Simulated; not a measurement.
# Tl3AsS3Li2Be2B2O6, PBE: a self-consistent calculation at fixed positions

Program: an electronic-structure code (development build), plane waves with its own PAW datasets. The cell is a stack of two films. It was generated, and needn't be a real material.

## Input

Lengths are in Å, energies in eV and positions fractional. Keys for the starting density, mixing and convergence are left out.

```yaml
crystal:
  lattice:
    - [5.098358, -0.217257, 0.144884]
    - [1.59772, 5.633456, -0.096639]
    - [0.277528, -0.270389, 10.458112]
  atoms:
    - { symbol: Tl, position: [0.079745, 0.990175, 0.218663] }
    - { symbol: Tl, position: [0.933049, 0.504861, 0.447445] }
    - { symbol: Tl, position: [0.527737, 0.13672, 0.444426] }
    - { symbol: As, position: [0.573352, 0.455745, 0.122857] }
    - { symbol: S, position: [0.370754, 0.716174, 0.492791] }
    - { symbol: S, position: [0.564573, 0.833273, 0.113032] }
    - { symbol: S, position: [0.20768, 0.486026, 0.112737] }
    - { symbol: Li, position: [0.055827, 0.95856, 0.798961] }
    - { symbol: Li, position: [0.610674, 0.566541, 0.64926] }
    - { symbol: Be, position: [0.509813, 0.089105, 0.687122] }
    - { symbol: Be, position: [0.199362, 0.401518, 0.765473] }
    - { symbol: B, position: [0.485317, 0.073034, 0.912101] }
    - { symbol: B, position: [0.623942, 0.538268, 0.857789] }
    - { symbol: O, position: [0.816078, 0.028481, 0.927271] }
    - { symbol: O, position: [0.298896, 0.607464, 0.845834] }
    - { symbol: O, position: [0.88206, 0.985719, 0.660667] }
    - { symbol: O, position: [0.808992, 0.528973, 0.785214] }
    - { symbol: O, position: [0.332106, 0.389495, 0.642352] }
    - { symbol: O, position: [0.364155, 0.135486, 0.795177] }
kpoints:
  mp_grid: { grid: [4, 3, 2], shift: [0.0, 0.5, 0.0] }
magnetization:
  spin_polarized: false
scf:
  occupations: { method: fermi_dirac }
  lower_state_search: "off"
hamiltonian:
  pseudopotentials: { kind: paw }
  xc: pbe
basis:
  ecutwfc: 420
```

## Result

- Free energy: -46202.8785 eV per cell, -2431.7304 eV per atom (its zero depends on the PAW datasets)
- Energy extrapolated to zero smearing: -46202.7915 eV per cell
- Valence electrons: 124
- k-points at the start of the run: 14
- Spin: not polarised

Electrons near each atom are the smooth valence density's integral over a sphere (radii in Å: Tl 1.40, As 1.40, S 1.32, Li 1.40, Be 1.31, B 1.15, O 0.95). The spheres may overlap, only waves up to 11 Å⁻¹ are summed, and the values aren't ionic charges.

| Atom | Electrons |
|---|---|
| Tl 1 | 11.20 |
| Tl 2 | 11.21 |
| Tl 3 | 11.22 |
| As 4 | 14.67 |
| S 5 | 5.18 |
| S 6 | 5.30 |
| S 7 | 5.80 |
| Li 8 | 4.28 |
| Li 9 | 3.90 |
| Be 10 | 4.35 |
| Be 11 | 4.77 |
| B 12 | 3.16 |
| B 13 | 4.54 |
| O 14 | 5.54 |
| O 15 | 5.67 |
| O 16 | 5.50 |
| O 17 | 6.03 |
| O 18 | 5.80 |
| O 19 | 6.08 |

Long-wave Fourier components of the smooth valence density, as its integral over the cell times exp(-iG·r), in electrons:

| h k l | d, Å | Re | Im |
|---|---|---|---|
| 0 0 1 | 10.437 | -0.02 | 2.69 |
| 0 1 0 | 5.691 | -8.37 | -6.19 |
| 0 0 2 | 5.218 | -3.17 | -5.81 |
| 0 1 -1 | 5.101 | -1.39 | 4.76 |
| 1 0 0 | 4.956 | -12.7 | 1.54 |
| 0 1 1 | 4.898 | 0.49 | 3.57 |
| 1 0 1 | 4.595 | -4.52 | 0.24 |
| 1 0 -1 | 4.367 | -5.53 | 1.65 |
| 1 1 0 | 4.263 | 9.03 | 7.82 |
| 1 1 1 | 3.975 | 7.58 | -11.3 |
| 0 1 -2 | 3.942 | -7.73 | -9.49 |
| 1 1 -1 | 3.919 | 24.9 | 4.54 |
| 0 1 2 | 3.757 | -6.15 | 8.56 |
| 1 0 2 | 3.718 | -10.4 | 16.0 |

This state isn't known to be the ground state.
